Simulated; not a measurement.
# Sb2Be2Na2, a composed functional: a self-consistent calculation at fixed positions

Program: an electronic-structure code (development build), plane waves with its own PAW datasets. The cell is a known structure type with other elements put in, at an estimated volume, with no exact symmetry. It was generated, and needn't be a real material.

## Input

Lengths are in Å, energies in eV and positions fractional. Keys for the starting density, mixing and convergence are left out.

```yaml
crystal:
  lattice:
    - [4.16824303, 0.00548027, -0.00128462]
    - [-2.07937546, 3.5910086, 0.00367305]
    - [-0.00288916, 0.00786969, 9.33932058]
  atoms:
    - { symbol: Sb, position: [0.317412, 0.655824, 0.248155] }
    - { symbol: Sb, position: [0.664399, 0.331103, 0.752183] }
    - { symbol: Be, position: [0.334348, 0.648557, 0.749863] }
    - { symbol: Be, position: [0.673673, 0.327111, 0.246789] }
    - { symbol: Na, position: [0.020505, 0.01582, 0.002125] }
    - { symbol: Na, position: [0.994403, 0.982013, 0.500392] }
kpoints:
  mp_grid: { grid: [5, 5, 2], shift: [0.0, 0.5, 0.0] }
magnetization:
  spin_polarized: false
scf:
  occupations: { method: fermi_dirac, width: 0.076 }
  lower_state_search: "off"
hamiltonian:
  pseudopotentials: { kind: paw }
  xc: { exchange: r2scan, correlation: pbe }
basis:
  ecutwfc: 500
```

## Result

- Free energy: -16163.5525 eV per cell, -2693.9254 eV per atom (its zero depends on the PAW datasets)
- Energy extrapolated to zero smearing: -16163.5525 eV per cell
- Valence electrons: 52
- k-points at the start of the run: 26
- Spin: not polarised

Electrons near each atom are the smooth valence density's integral over a sphere (radii in Å: Sb 1.40, Be 1.31, Na 1.40). The spheres may overlap, only waves up to 11 Å⁻¹ are summed, and the values aren't ionic charges.

| Atom | Electrons |
|---|---|
| Sb 1 | 13.32 |
| Sb 2 | 13.32 |
| Be 3 | 1.82 |
| Be 4 | 1.83 |
| Na 5 | 8.20 |
| Na 6 | 8.19 |

Long-wave Fourier components of the smooth valence density, as the integral over the cell of the density times exp(-iG·r), in electrons:

| h k l | d, Å | Re | Im |
|---|---|---|---|
| 0 0 1 | 9.339 | 0.39 | -0.09 |
| 0 0 2 | 4.670 | -10.8 | -0.24 |
| 1 0 0 | 3.610 | 3.86 | -1.20 |
| 1 -1 0 | 3.602 | 2.84 | -0.86 |
| 0 1 0 | 3.594 | 2.53 | -0.41 |
| 1 0 1 | 3.368 | -16.3 | -2.22 |
| 1 0 -1 | 3.367 | 16.0 | -0.02 |
| 1 -1 -1 | 3.362 | -15.7 | -0.01 |
| 1 -1 1 | 3.359 | 15.5 | 0.62 |
| 0 1 1 | 3.356 | 15.3 | -0.99 |
| 0 1 -1 | 3.352 | -15.6 | -2.03 |
| 0 0 3 | 3.113 | -0.73 | -0.22 |
| 1 0 2 | 2.856 | 20.9 | -0.41 |
| 1 0 -2 | 2.856 | 21.7 | 0.07 |

This state isn't known to be the ground state.
